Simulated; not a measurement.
# PtK2Br6, PBE: a self-consistent calculation at fixed positions

Program: an electronic-structure code (development build), plane waves with its own PAW datasets. The cell is strained, with displaced atoms. It was generated, and needn't be a real material.

## Input

Lengths are in Å, energies in eV and positions fractional. Keys for the starting density, mixing and convergence are left out.

```yaml
crystal:
  lattice:
    - [0.062031, 5.17674, 5.225203]
    - [5.250329, 0.064659, 5.222575]
    - [5.295925, 5.219708, 0.019063]
  atoms:
    - { symbol: Pt, position: [0.973649, 0.008909, 0.974487] }
    - { symbol: K, position: [0.285577, 0.217629, 0.171119] }
    - { symbol: K, position: [0.738051, 0.710674, 0.769812] }
    - { symbol: Br, position: [0.776852, 0.223121, 0.22022] }
    - { symbol: Br, position: [0.238912, 0.713119, 0.270629] }
    - { symbol: Br, position: [0.230744, 0.77568, 0.763206] }
    - { symbol: Br, position: [0.806119, 0.220441, 0.695534] }
    - { symbol: Br, position: [0.274005, 0.264801, 0.685226] }
    - { symbol: Br, position: [0.753486, 0.777012, 0.231181] }
kpoints:
  mp_grid: { grid: [3, 3, 3], shift: [0.5, 0.5, 0.5] }
magnetization:
  spin_polarized: false
scf:
  occupations: { method: fermi_dirac }
  lower_state_search: "off"
hamiltonian:
  pseudopotentials: { kind: paw }
  xc: pbe
basis:
  ecutwfc: 420
```

## Result

- Free energy: -32305.1437 eV per cell, -3589.4604 eV per atom (its zero depends on the PAW datasets)
- Energy extrapolated to zero smearing: -32305.1324 eV per cell
- Valence electrons: 78
- k-points at the start of the run: 14
- Spin: not polarised

Electrons near each atom are the smooth valence density's integral over a sphere (radii in Å: Pt 1.40, K 1.40, Br 1.40). The spheres may overlap, only waves up to 11 Å⁻¹ are summed, and the values aren't ionic charges.

| Atom | Electrons |
|---|---|
| Pt 1 | 17.09 |
| K 2 | 7.79 |
| K 3 | 7.78 |
| Br 4 | 6.13 |
| Br 5 | 5.97 |
| Br 6 | 6.20 |
| Br 7 | 6.16 |
| Br 8 | 5.98 |
| Br 9 | 6.14 |

Long-wave Fourier components of the smooth valence density, as its integral over the cell times exp(-iG·r), in electrons:

| h k l | d, Å | Re | Im |
|---|---|---|---|
| 1 1 1 | 6.069 | 16.2 | 3.43 |
| 0 0 1 | 6.039 | 17.2 | 2.69 |
| 1 0 0 | 5.973 | 16.4 | 2.26 |
| 0 1 0 | 5.969 | 17.2 | -1.04 |
| 0 1 1 | 5.241 | 12.3 | 0.09 |
| 1 1 0 | 5.214 | 11.4 | 2.31 |
| 1 0 1 | 5.165 | 10.4 | 5.72 |
| 1 1 2 | 3.717 | 12.9 | 10.1 |
| 1 2 1 | 3.702 | 14.2 | 12.2 |
| 1 0 -1 | 3.691 | 14.8 | -1.12 |
| 2 1 1 | 3.677 | 15.0 | 8.53 |
| 0 1 -1 | 3.662 | 16.2 | -0.43 |
| 1 -1 0 | 3.641 | 16.3 | 2.45 |
| 1 2 2 | 3.177 | 11.5 | 6.66 |

This state isn't known to be the ground state.
